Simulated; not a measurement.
# K8Se4, r2SCAN: a self-consistent calculation at fixed positions

Program: an electronic-structure code (development build), plane waves with its own PAW datasets. The cell is a known structure type with other elements put in, at an estimated volume. It was generated, and needn't be a real material.

## Input

Lengths are in Å, energies in eV and positions fractional. Keys for the starting density, mixing and convergence are left out.

```yaml
crystal:
  lattice:
    - [6.604064, 0.0, 0.0]
    - [0.0, 5.15221, 0.0]
    - [0.0, 0.0, 8.871904]
  atoms:
    - { symbol: K, position: [0.25, 0.5, 0.843] }
    - { symbol: K, position: [0.75, 0.5, 0.157] }
    - { symbol: K, position: [0.0, 0.5, 0.5] }
    - { symbol: K, position: [0.5, 0.5, 0.5] }
    - { symbol: K, position: [0.0, 0.0, 0.0] }
    - { symbol: K, position: [0.5, 0.0, 0.0] }
    - { symbol: Se, position: [0.25, 0.0, 0.659] }
    - { symbol: Se, position: [0.75, 0.0, 0.341] }
    - { symbol: Se, position: [0.25, 0.5, 0.159] }
    - { symbol: Se, position: [0.75, 0.5, 0.841] }
    - { symbol: K, position: [0.25, 0.0, 0.343] }
    - { symbol: K, position: [0.75, 0.0, 0.657] }
kpoints:
  mp_grid: { grid: [3, 4, 2], shift: [0.0, 0.5, 0.5] }
magnetization:
  spin_polarized: false
scf:
  occupations: { method: gaussian, width: 0.0318 }
  lower_state_search: "off"
hamiltonian:
  pseudopotentials: { kind: paw }
  xc: r2scan
basis:
  ecutwfc: 500
```

## Result

- Free energy: -34265.6399 eV per cell, -2855.4700 eV per atom (its zero depends on the PAW datasets)
- Energy extrapolated to zero smearing: -34265.6399 eV per cell
- Valence electrons: 136
- k-points at the start of the run: 4
- Spin: not polarised

Electrons near each atom are the smooth valence density's integral over a sphere (radii in Å: K 1.40, Se 1.40). The spheres may overlap, only waves up to 11 Å⁻¹ are summed, and the values aren't ionic charges.

| Atom | Electrons |
|---|---|
| K 1 | 7.98 |
| K 2 | 7.98 |
| K 3 | 7.86 |
| K 4 | 7.86 |
| K 5 | 7.86 |
| K 6 | 7.86 |
| Se 7 | 15.16 |
| Se 8 | 15.16 |
| Se 9 | 15.16 |
| Se 10 | 15.16 |
| K 11 | 7.98 |
| K 12 | 7.98 |

Long-wave Fourier components of the smooth valence density, as the integral over the cell of the density times exp(-iG·r), in electrons:

| h k l | d, Å | Re | Im |
|---|---|---|---|
| 0 1 1 | 4.455 | -17.7 | 0.00 |
| 0 1 -1 | 4.455 | -17.7 | 0.00 |
| 0 0 2 | 4.436 | -6.57 | 0.00 |
| 1 1 1 | 3.693 | 22.1 | 0.00 |
| 1 1 -1 | 3.693 | -22.1 | 0.00 |
| 1 -1 1 | 3.693 | 22.1 | 0.00 |
| 1 -1 -1 | 3.693 | -22.1 | 0.00 |
| 1 0 2 | 3.682 | -23.5 | 0.00 |
| 1 0 -2 | 3.682 | 23.5 | 0.00 |
| 2 0 0 | 3.302 | -46.7 | 0.00 |
| 2 1 1 | 2.653 | 49.3 | 0.00 |
| 2 1 -1 | 2.653 | 49.3 | 0.00 |
| 2 -1 1 | 2.653 | 49.3 | 0.00 |
| 2 -1 -1 | 2.653 | 49.3 | 0.00 |

This state isn't known to be the ground state.
